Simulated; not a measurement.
# Tl4Bi2Hf2S8, a composed functional: a self-consistent calculation at fixed positions

Program: an electronic-structure code (development build), plane waves with its own PAW datasets. The cell is a known structure type with other elements put in, at an estimated volume. It was generated, and needn't be a real material.

## Input

Lengths are in Å, energies in eV and positions fractional. Keys for the starting density, mixing and convergence are left out.

```yaml
crystal:
  lattice:
    - [0.0, 8.204916, 0.0]
    - [7.715394, -4.102458, 0.0]
    - [2.20844, 0.0, -6.318688]
  atoms:
    - { symbol: Tl, position: [0.62371, 0.49846, 0.76947] }
    - { symbol: Tl, position: [0.12525, 0.50154, 0.73053] }
    - { symbol: Tl, position: [0.37629, 0.50154, 0.23053] }
    - { symbol: Tl, position: [0.87475, 0.49846, 0.26947] }
    - { symbol: Bi, position: [0.62321, 0.0, 0.75] }
    - { symbol: Bi, position: [0.37679, 0.0, 0.25] }
    - { symbol: Hf, position: [0.12089, 0.0, 0.75] }
    - { symbol: Hf, position: [0.87911, 0.0, 0.25] }
    - { symbol: S, position: [0.1977, 0.1916, 0.9972] }
    - { symbol: S, position: [0.0061, 0.8084, 0.5028] }
    - { symbol: S, position: [0.8023, 0.8084, 0.0028] }
    - { symbol: S, position: [0.9939, 0.1916, 0.4972] }
    - { symbol: S, position: [0.4434, 0.2138, 0.5362] }
    - { symbol: S, position: [0.2296, 0.7862, 0.9638] }
    - { symbol: S, position: [0.5566, 0.7862, 0.4638] }
    - { symbol: S, position: [0.7704, 0.2138, 0.0362] }
kpoints:
  mp_grid: { grid: [3, 3, 3], shift: [0.0, 0.5, 0.5] }
magnetization:
  spin_polarized: false
scf:
  occupations: { method: fermi_dirac }
  lower_state_search: "off"
hamiltonian:
  pseudopotentials: { kind: paw }
  xc: { exchange: r2scan, correlation: pbe }
basis:
  ecutwfc: 500
```

## Result

- Free energy: -109368.3256 eV per cell, -6835.5203 eV per atom (its zero depends on the PAW datasets)
- Energy extrapolated to zero smearing: -109368.2024 eV per cell
- Valence electrons: 182
- k-points at the start of the run: 10
- Spin: not polarised

Electrons near each atom are the smooth valence density's integral over a sphere (radii in Å: Tl 1.40, Bi 1.40, Hf 1.40, S 1.32). The spheres may overlap, only waves up to 11 Å⁻¹ are summed, and the values aren't ionic charges.

| Atom | Electrons |
|---|---|
| Tl 1 | 11.17 |
| Tl 2 | 11.17 |
| Tl 3 | 11.17 |
| Tl 4 | 11.17 |
| Bi 5 | 12.56 |
| Bi 6 | 12.56 |
| Hf 7 | 23.88 |
| Hf 8 | 23.88 |
| S 9 | 5.44 |
| S 10 | 5.44 |
| S 11 | 5.44 |
| S 12 | 5.44 |
| S 13 | 5.36 |
| S 14 | 5.36 |
| S 15 | 5.36 |
| S 16 | 5.36 |

Long-wave Fourier components of the smooth valence density, as its integral over the cell times exp(-iG·r), in electrons:

| h k l | d, Å | Re | Im |
|---|---|---|---|
| 0 1 0 | 7.283 | 40.4 | 0.00 |
| 1 0 0 | 7.149 | 21.1 | 0.00 |
| 1 -1 0 | 7.149 | 21.1 | 0.00 |
| 1 0 1 | 5.168 | 17.1 | 0.00 |
| 1 -1 -1 | 5.168 | -17.1 | 0.00 |
| 1 0 -1 | 4.394 | -17.0 | 0.00 |
| 1 -1 1 | 4.394 | 17.0 | 0.00 |
| 1 1 0 | 4.179 | 16.0 | 0.00 |
| 1 -2 0 | 4.179 | 16.0 | 0.00 |
| 2 -1 0 | 4.103 | -0.51 | 0.00 |
| 1 1 1 | 4.055 | 17.9 | 0.00 |
| 1 -2 -1 | 4.055 | -17.9 | 0.00 |
| 0 2 0 | 3.642 | 67.4 | 0.00 |
| 2 0 0 | 3.574 | 2.56 | 0.00 |

This state isn't known to be the ground state.
